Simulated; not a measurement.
# In2LaAl3, r2SCAN: a self-consistent calculation at fixed positions

Program: an electronic-structure code (development build), plane waves with its own PAW datasets. The cell is a known structure type with other elements put in, then strained and with its atoms displaced. It was generated, and needn't be a real material.

## Input

Lengths are in Å, energies in eV and positions fractional. Keys for the starting density, mixing and convergence are left out.

```yaml
crystal:
  lattice:
    - [6.020828, -0.0482, 0.129294]
    - [-3.052157, 5.188754, -0.084046]
    - [0.099213, -0.017189, 4.469348]
  atoms:
    - { symbol: In, position: [0.269603, 0.650762, 0.020529] }
    - { symbol: In, position: [0.68807, 0.403996, 0.018606] }
    - { symbol: La, position: [0.990025, 0.947132, 0.96084] }
    - { symbol: Al, position: [0.504516, 0.973435, 0.416092] }
    - { symbol: Al, position: [0.574017, 0.549259, 0.447295] }
    - { symbol: Al, position: [0.051323, 0.544074, 0.480924] }
kpoints:
  mp_grid: { grid: [4, 4, 4], shift: [0.5, 0.0, 0.0] }
magnetization:
  spin_polarized: false
scf:
  occupations: { method: fermi_dirac, width: 0.0175 }
  lower_state_search: "off"
hamiltonian:
  pseudopotentials: { kind: paw }
  xc: r2scan
basis:
  ecutwfc: 500
```

## Result

- Free energy: -19107.5091 eV per cell, -3184.5849 eV per atom (its zero depends on the PAW datasets)
- Energy extrapolated to zero smearing: -19107.5068 eV per cell
- Valence electrons: 46
- k-points at the start of the run: 32
- Spin: not polarised

Electrons near each atom are the smooth valence density's integral over a sphere (radii in Å: In 1.40, La 1.40, Al 1.40). The spheres may overlap, only waves up to 11 Å⁻¹ are summed, and the values aren't ionic charges.

| Atom | Electrons |
|---|---|
| In 1 | 11.85 |
| In 2 | 11.80 |
| La 3 | 8.24 |
| Al 4 | 2.05 |
| Al 5 | 2.18 |
| Al 6 | 2.27 |

Long-wave Fourier components of the smooth valence density, as its integral over the cell times exp(-iG·r), in electrons:

| h k l | d, Å | Re | Im |
|---|---|---|---|
| 1 -1 0 | 5.234 | -4.58 | -5.06 |
| 0 1 0 | 5.164 | -9.50 | 6.43 |
| 1 0 0 | 5.163 | 0.45 | 0.07 |
| 0 0 1 | 4.466 | 22.0 | -2.25 |
| 1 -1 1 | 3.469 | -2.43 | -1.52 |
| 1 0 1 | 3.436 | 0.99 | 1.92 |
| 0 1 -1 | 3.390 | -6.65 | 0.52 |
| 0 1 1 | 3.366 | -6.45 | 5.47 |
| 1 -1 -1 | 3.330 | -2.88 | -6.06 |
| 1 0 -1 | 3.322 | 1.06 | -2.44 |
| 1 -2 0 | 3.009 | 15.6 | 4.71 |
| 2 -1 0 | 3.008 | 16.8 | 5.88 |
| 1 1 0 | 2.968 | 15.8 | 0.91 |
| 2 -2 0 | 2.617 | -2.43 | -5.60 |

This state isn't known to be the ground state.
